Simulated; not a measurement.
# NaScTe2, r2SCAN: a self-consistent calculation at fixed positions

Program: an electronic-structure code (development build), plane waves with its own PAW datasets. The cell is strained, with displaced atoms. It was generated, and needn't be a real material.

## Input

Lengths are in Å, energies in eV and positions fractional. Keys for the starting density, mixing and convergence are left out.

```yaml
crystal:
  lattice:
    - [4.215447, -0.025963, 0.016281]
    - [-2.130208, 3.590722, 0.005891]
    - [-2.08625, 1.234389, 7.447841]
  atoms:
    - { symbol: Na, position: [0.008062, 0.993459, 0.985333] }
    - { symbol: Sc, position: [0.498627, 0.506009, 0.480109] }
    - { symbol: Te, position: [0.240377, 0.782911, 0.722853] }
    - { symbol: Te, position: [0.784865, 0.278054, 0.263316] }
kpoints:
  mp_grid: { grid: [5, 5, 3], shift: [0.5, 0.5, 0.5] }
magnetization:
  spin_polarized: false
scf:
  occupations: { method: methfessel_paxton, width: 0.0189 }
  lower_state_search: "off"
hamiltonian:
  pseudopotentials: { kind: paw }
  xc: r2scan
basis:
  ecutwfc: 500
```

## Result

- Free energy: -17624.4086 eV per cell, -4406.1021 eV per atom (its zero depends on the PAW datasets)
- Energy extrapolated to zero smearing: -17624.4086 eV per cell
- Valence electrons: 52
- k-points at the start of the run: 38
- Spin: not polarised

Electrons near each atom are the smooth valence density's integral over a sphere (radii in Å: Na 1.40, Sc 1.40, Te 1.40). The spheres may overlap, only waves up to 11 Å⁻¹ are summed, and the values aren't ionic charges.

| Atom | Electrons |
|---|---|
| Na 1 | 8.26 |
| Sc 2 | 9.36 |
| Te 3 | 14.24 |
| Te 4 | 14.28 |

Long-wave Fourier components of the smooth valence density, as its integral over the cell times exp(-iG·r), in electrons:

| h k l | d, Å | Re | Im |
|---|---|---|---|
| 0 0 1 | 7.451 | -5.03 | -0.57 |
| 0 0 2 | 3.725 | -7.43 | 1.25 |
| 1 -1 -1 | 3.602 | -0.77 | -0.79 |
| 1 0 0 | 3.572 | 2.98 | -0.66 |
| 0 1 0 | 3.528 | 0.32 | 0.49 |
| 1 -1 0 | 3.474 | -6.94 | -2.69 |
| 1 0 -1 | 3.426 | -7.13 | 0.79 |
| 0 1 1 | 3.415 | -6.87 | 4.64 |
| 1 -1 -2 | 3.053 | 31.7 | -2.62 |
| 1 0 1 | 3.048 | 31.3 | 0.45 |
| 0 1 -1 | 3.002 | 30.9 | -5.68 |
| 1 -1 1 | 2.832 | 5.58 | -0.22 |
| 0 1 2 | 2.804 | 4.73 | -0.24 |
| 1 0 -2 | 2.795 | 2.58 | -0.45 |

This state isn't known to be the ground state.
